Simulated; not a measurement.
# Fe2Cl8B2, r2SCAN: a self-consistent calculation at fixed positions

Program: an electronic-structure code (development build), plane waves with its own PAW datasets. The cell is a known structure type with other elements put in, at an estimated volume. It was generated, and needn't be a real material.

## Input

Lengths are in Å, energies in eV and positions fractional. Keys for the starting density, mixing and convergence are left out.

```yaml
crystal:
  lattice:
    - [6.19777443, 0.0, 0.0]
    - [-0.09803615, 6.93422509, 0.0]
    - [-2.18089751, -1.79859341, 6.66591818]
  atoms:
    - { symbol: Fe, position: [0.078, 0.269, 0.214] }
    - { symbol: Fe, position: [0.922, 0.731, 0.786] }
    - { symbol: Cl, position: [0.372, 0.272, 0.515] }
    - { symbol: Cl, position: [0.628, 0.728, 0.485] }
    - { symbol: Cl, position: [0.826, 0.116, 0.331] }
    - { symbol: Cl, position: [0.174, 0.884, 0.669] }
    - { symbol: B, position: [0.006, 0.516, 0.283] }
    - { symbol: B, position: [0.994, 0.484, 0.717] }
    - { symbol: Cl, position: [0.808, 0.139, 0.887] }
    - { symbol: Cl, position: [0.192, 0.861, 0.113] }
    - { symbol: Cl, position: [0.336, 0.314, 0.065] }
    - { symbol: Cl, position: [0.664, 0.686, 0.935] }
kpoints:
  mp_grid: { grid: [3, 3, 3], shift: [0.0, 0.0, 0.0] }
magnetization:
  spin_polarized: false
scf:
  occupations: { method: fermi_dirac }
  lower_state_search: "off"
hamiltonian:
  pseudopotentials: { kind: paw }
  xc: r2scan
basis:
  ecutwfc: 500
```

## Result

- Free energy: -17949.2646 eV per cell, -1495.7721 eV per atom (its zero depends on the PAW datasets)
- Energy extrapolated to zero smearing: -17949.0482 eV per cell
- Valence electrons: 94
- k-points at the start of the run: 14
- Spin: not polarised

Electrons near each atom are the smooth valence density's integral over a sphere (radii in Å: Fe 1.40, Cl 1.28, B 1.15). The spheres may overlap, only waves up to 11 Å⁻¹ are summed, and the values aren't ionic charges.

| Atom | Electrons |
|---|---|
| Fe 1 | 15.92 |
| Fe 2 | 15.92 |
| Cl 3 | 6.06 |
| Cl 4 | 6.06 |
| Cl 5 | 6.04 |
| Cl 6 | 6.04 |
| B 7 | 2.29 |
| B 8 | 2.29 |
| Cl 9 | 6.09 |
| Cl 10 | 6.09 |
| Cl 11 | 6.09 |
| Cl 12 | 6.09 |

Long-wave Fourier components of the smooth valence density, as its integral over the cell times exp(-iG·r), in electrons:

| h k l | d, Å | Re | Im |
|---|---|---|---|
| 0 1 0 | 6.695 | 2.19 | 0.00 |
| 0 0 1 | 6.666 | 7.93 | 0.00 |
| 1 0 0 | 5.883 | 25.1 | 0.00 |
| 0 1 -1 | 5.493 | 30.0 | 0.00 |
| 1 0 -1 | 5.317 | 21.9 | 0.00 |
| 1 -1 0 | 4.643 | 17.1 | 0.00 |
| 1 1 -1 | 4.436 | 18.0 | 0.00 |
| 1 1 0 | 4.225 | -11.9 | 0.00 |
| 0 1 1 | 4.207 | -29.6 | 0.00 |
| 1 -1 -1 | 3.936 | -24.7 | 0.00 |
| 1 0 1 | 3.851 | -5.90 | 0.00 |
| 1 -1 1 | 3.695 | 26.3 | 0.00 |
| 1 0 -2 | 3.393 | -6.96 | 0.00 |
| 0 2 -1 | 3.363 | -10.5 | 0.00 |

This state isn't known to be the ground state.
